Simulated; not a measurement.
# AuK, PBE: a self-consistent calculation at fixed positions

Program: an electronic-structure code (development build), plane waves with its own PAW datasets. The system is an isolated atom, molecule or cluster in a periodic box.

## Input

Lengths are in Å, energies in eV and positions fractional. Keys for the starting density, mixing and convergence are left out.

```yaml
crystal:
  lattice:
    - [8.83291, 0.0, 0.0]
    - [0.0, 10.777522, 0.0]
    - [0.0, 0.0, 7.926466]
  atoms:
    - { symbol: Au, position: [0.965791, 0.280551, 0.711027] }
    - { symbol: K, position: [0.735426, 0.531005, 0.577566] }
kpoints:
  mp_grid: { grid: [1, 1, 1], shift: [0.0, 0.0, 0.0] }
magnetization:
  spin_polarized: false
scf:
  occupations: { method: fermi_dirac }
  lower_state_search: "off"
hamiltonian:
  pseudopotentials: { kind: paw }
  xc: pbe
basis:
  ecutwfc: 420
```

## Result

- Free energy: -14685.7456 eV per cell, -7342.8728 eV per atom (its zero depends on the PAW datasets)
- Energy extrapolated to zero smearing: -14685.7453 eV per cell
- Valence electrons: 28
- k-points at the start of the run: 1
- Spin: not polarised

Electrons near each atom are the smooth valence density's integral over a sphere (radii in Å: Au 1.40, K 1.40). The spheres may overlap, only waves up to 11 Å⁻¹ are summed, and the values aren't ionic charges.

| Atom | Electrons |
|---|---|
| Au 1 | 17.68 |
| K 2 | 7.76 |

Long-wave Fourier components of the smooth valence density, as its integral over the cell times exp(-iG·r), in electrons:

| h k l | d, Å | Re | Im |
|---|---|---|---|
| 0 1 0 | 10.777 | -11.5 | -16.9 |
| 1 0 0 | 8.833 | 17.3 | 11.7 |
| 0 0 1 | 7.926 | -11.2 | 21.1 |
| 1 1 0 | 6.832 | -0.39 | -24.9 |
| 1 -1 0 | 6.832 | -5.08 | 8.92 |
| 0 1 1 | 6.386 | 22.9 | -3.77 |
| 0 1 -1 | 6.386 | -8.59 | 9.57 |
| 1 0 1 | 5.899 | -10.4 | 8.48 |
| 1 0 -1 | 5.899 | 3.46 | -22.9 |
| 0 2 0 | 5.389 | -8.68 | 3.68 |
| 1 1 1 | 5.175 | 19.5 | 10.1 |
| 1 1 -1 | 5.175 | -18.4 | 10.0 |
| 1 -1 1 | 5.175 | -11.4 | -3.23 |
| 1 -1 -1 | 5.175 | 11.1 | 7.67 |

This state isn't known to be the ground state.
